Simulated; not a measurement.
# Ge2Sm2, PBEsol with spin-orbit coupling: a self-consistent calculation at fixed positions

Program: an electronic-structure code (development build), plane waves with its own PAW datasets. The cell is a known structure type with other elements put in, at an estimated volume. It was generated, and needn't be a real material.

## Input

Lengths are in Å, energies in eV and positions fractional. Keys for the starting density, mixing and convergence are left out.

```yaml
crystal:
  lattice:
    - [3.97037499, 3.97037499, 0.0]
    - [3.97037499, -3.97037499, 0.0]
    - [0.0, 0.0, 3.97037499]
  atoms:
    - { symbol: Ge, position: [0.0, 0.0, 0.0] }
    - { symbol: Ge, position: [0.5, 0.5, 0.0] }
    - { symbol: Sm, position: [0.0, 0.5, 0.5], spin: 5, spin_axis: [0.0, 0.0, 1.0] }
    - { symbol: Sm, position: [0.5, 0.0, 0.5], spin: -5, spin_axis: [0.0, 0.0, 1.0] }
kpoints:
  mp_grid: { grid: [3, 3, 5], shift: [0.0, 0.0, 0.0] }
magnetization:
  noncollinear: true
  spin_orbit: true
scf:
  occupations: { method: fermi_dirac }
hamiltonian:
  pseudopotentials: { kind: paw_fr }
  xc: pbesol
basis:
  ecutwfc: 420
```

## Result

- Free energy: -24815.2600 eV per cell, -6203.8150 eV per atom (its zero depends on the PAW datasets)
- Energy extrapolated to zero smearing: -24814.9874 eV per cell
- Valence electrons: 60
- k-points at the start of the run: 9
- Spin: spinor wavefunctions
- Total spin moment of the cell: about (0.0, 0.0, 0.0) μB

Electrons near each atom are the smooth valence density's integral over a sphere (radii in Å: Ge 1.40, Sm 1.40). The spheres may overlap, only waves up to 11 Å⁻¹ are summed, and the values aren't ionic charges. The spin moments are the program's own, under a smooth weight round each atom that overlaps its neighbours', so an atom can show some of a neighbour's spin and they needn't add up to the total.

| Atom | Electrons | Spin moment (x, y, z), μB |
|---|---|---|
| Ge 1 | 12.57 | 0.00, 0.00, 0.00 |
| Ge 2 | 12.57 | 0.00, 0.00, 0.00 |
| Sm 3 | 13.63 | 0.00, 0.00, 5.28 |
| Sm 4 | 13.63 | 0.00, 0.00, -5.28 |

Long-wave Fourier components of the smooth valence density, as the integral over the cell of the density times exp(-iG·r), in electrons:

| h k l | d, Å | Re | Im |
|---|---|---|---|
| 0 0 1 | 3.970 | 0.56 | 0.00 |
| 1 1 0 | 3.970 | 0.55 | 0.00 |
| 1 -1 0 | 3.970 | 0.55 | 0.00 |
| 0 2 0 | 2.808 | 34.8 | 0.00 |
| 1 1 1 | 2.808 | 34.8 | 0.00 |
| 1 1 -1 | 2.808 | 34.8 | 0.00 |
| 1 -1 1 | 2.808 | 34.8 | 0.00 |
| 1 -1 -1 | 2.808 | 34.8 | 0.00 |
| 2 0 0 | 2.808 | 34.8 | 0.00 |
| 0 2 1 | 2.292 | 2.94 | 0.00 |
| 0 2 -1 | 2.292 | 2.94 | 0.00 |
| 2 0 1 | 2.292 | 2.94 | 0.00 |
| 2 0 -1 | 2.292 | 2.94 | 0.00 |
| 0 0 2 | 1.985 | 24.7 | 0.00 |

This state isn't known to be the ground state. An open f shell has many self-consistent states, and a run often ends in a higher one.
